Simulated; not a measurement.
# Al4O6, r2SCAN: a self-consistent calculation at fixed positions

Program: an electronic-structure code (development build), plane waves with its own PAW datasets. The cell matches entry 1000032 of the Crystallography Open Database, at 0.994 times its volume per atom.

## Input

Lengths are in Å, energies in eV and positions fractional. Keys for the starting density, mixing and convergence are left out.

```yaml
crystal:
  lattice:
    - [2.37545544, 1.37147186, 4.32314427]
    - [-2.37545544, 1.37147186, 4.32314427]
    - [0.0, -2.74294371, 4.32314427]
  atoms:
    - { symbol: Al, position: [0.35216, 0.35216, 0.35216] }
    - { symbol: Al, position: [0.14784, 0.14784, 0.14784] }
    - { symbol: Al, position: [0.64784, 0.64784, 0.64784] }
    - { symbol: Al, position: [0.85216, 0.85216, 0.85216] }
    - { symbol: O, position: [0.55668, 0.94332, 0.25] }
    - { symbol: O, position: [0.25, 0.55668, 0.94332] }
    - { symbol: O, position: [0.94332, 0.25, 0.55668] }
    - { symbol: O, position: [0.44332, 0.05668, 0.75] }
    - { symbol: O, position: [0.75, 0.44332, 0.05668] }
    - { symbol: O, position: [0.05668, 0.75, 0.44332] }
kpoints:
  mp_grid: { grid: [5, 5, 5], shift: [0.5, 0.5, 0.5] }
magnetization:
  spin_polarized: false
scf:
  occupations: { method: fermi_dirac, width: 0.0179 }
  lower_state_search: "off"
hamiltonian:
  pseudopotentials: { kind: paw }
  xc: r2scan
basis:
  ecutwfc: 500
```

## Result

- Free energy: -5590.6242 eV per cell, -559.0624 eV per atom (its zero depends on the PAW datasets)
- Energy extrapolated to zero smearing: -5590.6242 eV per cell
- Valence electrons: 48
- k-points at the start of the run: 19
- Spin: not polarised

Electrons near each atom are the smooth valence density's integral over a sphere (radii in Å: Al 1.40, O 0.95). The spheres may overlap, only waves up to 11 Å⁻¹ are summed, and the values aren't ionic charges.

| Atom | Electrons |
|---|---|
| Al 1 | 3.93 |
| Al 2 | 3.93 |
| Al 3 | 3.93 |
| Al 4 | 3.93 |
| O 5 | 5.96 |
| O 6 | 5.96 |
| O 7 | 5.96 |
| O 8 | 5.96 |
| O 9 | 5.96 |
| O 10 | 5.96 |

Long-wave Fourier components of the smooth valence density, as its integral over the cell times exp(-iG·r), in electrons:

| h k l | d, Å | Re | Im |
|---|---|---|---|
| 0 1 1 | 3.474 | -3.81 | 0.00 |
| 1 0 1 | 3.474 | -3.81 | 0.00 |
| 1 1 0 | 3.474 | -3.81 | 0.00 |
| 1 1 2 | 2.547 | 1.94 | 0.00 |
| 1 2 1 | 2.547 | 1.94 | 0.00 |
| 2 1 1 | 2.547 | 1.94 | 0.00 |
| 1 -1 0 | 2.376 | -10.8 | 0.00 |
| 0 1 -1 | 2.376 | -10.8 | 0.00 |
| 1 0 -1 | 2.376 | -10.8 | 0.00 |
| 2 2 2 | 2.162 | -20.6 | 0.00 |
| 0 1 2 | 2.082 | -16.6 | 0.00 |
| 0 2 1 | 2.082 | 16.6 | 0.00 |
| 2 0 1 | 2.082 | -16.6 | 0.00 |
| 1 0 2 | 2.082 | 16.6 | 0.00 |

This state isn't known to be the ground state.
